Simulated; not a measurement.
# O3TiLa, a composed functional: a self-consistent calculation at fixed positions

Program: an electronic-structure code (development build), plane waves with its own PAW datasets. The cell matches entry 4124868 of the Crystallography Open Database, at 0.977 times its volume per atom.

## Input

Lengths are in Å, energies in eV and positions fractional. Keys for the starting density, mixing and convergence are left out.

```yaml
crystal:
  lattice:
    - [3.889508, 0.0, 0.0]
    - [0.0, 3.889508, 0.0]
    - [0.0, 0.0, 3.889508]
  atoms:
    - { symbol: O, position: [0.5, 0.5, 0.0], spin: 0.0 }
    - { symbol: O, position: [0.0, 0.5, 0.5], spin: 0.0 }
    - { symbol: O, position: [0.5, 0.0, 0.5], spin: 0.0 }
    - { symbol: Ti, position: [0.5, 0.5, 0.5], spin: 1.0 }
    - { symbol: La, position: [0.0, 0.0, 0.0], spin: 0.0 }
kpoints:
  mp_grid: { grid: [5, 5, 5], shift: [0, 0, 0] }
magnetization:
  spin_polarized: true
scf:
  occupations: { method: cold, width: 0.1502 }
hamiltonian:
  pseudopotentials: { kind: paw }
  xc: { exchange: pbe, correlation: pbe, exx: { coeff: 0.183 } }
basis:
  ecutwfc: 420
```

## Result

- Free energy: -10462.3773 eV per cell, -2092.4755 eV per atom (its zero depends on the PAW datasets)
- Energy extrapolated to zero smearing: -10462.3772 eV per cell
- Valence electrons: 41
- k-points at the start of the run: 10
- Spin: collinear
- Total spin moment of the cell: about 0.7 μB

Electrons near each atom are the smooth valence density's integral over a sphere (radii in Å: O 0.95, Ti 1.40, La 1.40). The spheres may overlap, only waves up to 11 Å⁻¹ are summed, and the values aren't ionic charges. The spin moments are the program's own, from other spheres that don't overlap.

| Atom | Electrons | Spin moment, μB |
|---|---|---|
| O 1 | 5.79 | -0.01 |
| O 2 | 5.79 | -0.01 |
| O 3 | 5.79 | -0.01 |
| Ti 4 | 12.32 | 0.38 |
| La 5 | 8.10 | 0.07 |

Long-wave Fourier components of the smooth valence density, as the integral over the cell of the density times exp(-iG·r), in electrons:

| h k l | d, Å | Re | Im |
|---|---|---|---|
| 0 0 1 | 3.889 | -8.04 | 0.00 |
| 0 1 0 | 3.889 | -8.04 | 0.00 |
| 1 0 0 | 3.889 | -8.04 | 0.00 |
| 0 1 1 | 2.750 | 5.87 | 0.00 |
| 0 1 -1 | 2.750 | 5.87 | 0.00 |
| 1 0 1 | 2.750 | 5.87 | 0.00 |
| 1 0 -1 | 2.750 | 5.87 | 0.00 |
| 1 1 0 | 2.750 | 5.87 | 0.00 |
| 1 -1 0 | 2.750 | 5.87 | 0.00 |
| 1 1 1 | 2.246 | 7.21 | 0.00 |
| 1 1 -1 | 2.246 | 7.21 | 0.00 |
| 1 -1 1 | 2.246 | 7.21 | 0.00 |
| 1 -1 -1 | 2.246 | 7.21 | 0.00 |
| 0 0 2 | 1.945 | 14.6 | 0.00 |

This state isn't known to be the ground state. A hybrid can settle in a wrong state on a partly filled d or f shell, so these values are doubtful.
